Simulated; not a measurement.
# O8W2Mn2, r2SCAN: a self-consistent calculation at fixed positions

Program: an electronic-structure code (development build), plane waves with its own PAW datasets. The cell is strained, with displaced atoms. It was generated, and needn't be a real material.

## Input

Lengths are in Å, energies in eV and positions fractional. Keys for the starting density, mixing and convergence are left out.

```yaml
crystal:
  lattice:
    - [4.836641, 0.013183, 0.001385]
    - [0.015716, 5.730665, 0.032804]
    - [-0.101601, 0.02818, 4.968915]
  atoms:
    - { symbol: O, position: [0.247219, 0.369656, 0.396612] }
    - { symbol: O, position: [0.750532, 0.370952, 0.11787] }
    - { symbol: O, position: [0.743207, 0.624188, 0.608624] }
    - { symbol: O, position: [0.25704, 0.626667, 0.887444] }
    - { symbol: O, position: [0.212096, 0.107252, 0.937057] }
    - { symbol: O, position: [0.785531, 0.102092, 0.558937] }
    - { symbol: O, position: [0.791323, 0.89281, 0.063301] }
    - { symbol: O, position: [0.221774, 0.897912, 0.447511] }
    - { symbol: W, position: [0.004969, 0.184765, 0.246458] }
    - { symbol: W, position: [0.994942, 0.81567, 0.753176] }
    - { symbol: Mn, position: [0.500107, 0.690714, 0.252167] }
    - { symbol: Mn, position: [0.499393, 0.313254, 0.747377] }
kpoints:
  mp_grid: { grid: [4, 3, 4], shift: [0.5, 0.0, 0.5] }
magnetization:
  spin_polarized: false
scf:
  occupations: { method: fermi_dirac }
  lower_state_search: "off"
hamiltonian:
  pseudopotentials: { kind: paw }
  xc: r2scan
basis:
  ecutwfc: 500
```

## Result

- Free energy: -33150.5452 eV per cell, -2762.5454 eV per atom (its zero depends on the PAW datasets)
- Energy extrapolated to zero smearing: -33150.3357 eV per cell
- Valence electrons: 106
- k-points at the start of the run: 24
- Spin: not polarised

Electrons near each atom are the smooth valence density's integral over a sphere (radii in Å: O 0.95, W 1.40, Mn 1.40). The spheres may overlap, only waves up to 11 Å⁻¹ are summed, and the values aren't ionic charges.

| Atom | Electrons |
|---|---|
| O 1 | 5.83 |
| O 2 | 5.84 |
| O 3 | 5.79 |
| O 4 | 5.80 |
| O 5 | 5.80 |
| O 6 | 5.78 |
| O 7 | 5.80 |
| O 8 | 5.78 |
| W 9 | 13.81 |
| W 10 | 13.57 |
| Mn 11 | 14.23 |
| Mn 12 | 14.23 |

Long-wave Fourier components of the smooth valence density, as the integral over the cell of the density times exp(-iG·r), in electrons:

| h k l | d, Å | Re | Im |
|---|---|---|---|
| 0 1 0 | 5.730 | 1.23 | -0.10 |
| 0 0 1 | 4.969 | -0.56 | 0.21 |
| 1 0 0 | 4.836 | -0.23 | -0.12 |
| 0 1 1 | 3.776 | 0.85 | -0.04 |
| 0 1 -1 | 3.733 | -0.46 | 0.42 |
| 1 1 0 | 3.706 | 18.5 | -0.71 |
| 1 -1 0 | 3.685 | 19.8 | 0.45 |
| 1 0 -1 | 3.501 | 0.69 | 0.34 |
| 1 0 1 | 3.431 | 1.35 | -0.20 |
| 1 -1 -1 | 2.993 | -30.3 | -0.54 |
| 1 1 -1 | 2.982 | 31.4 | -0.11 |
| 1 1 1 | 2.959 | -30.8 | 0.81 |
| 1 -1 1 | 2.928 | 30.6 | 0.63 |
| 0 2 0 | 2.865 | -19.9 | 0.37 |

This state isn't known to be the ground state. Spin polarisation was switched off, and a magnetic state may lie much lower.
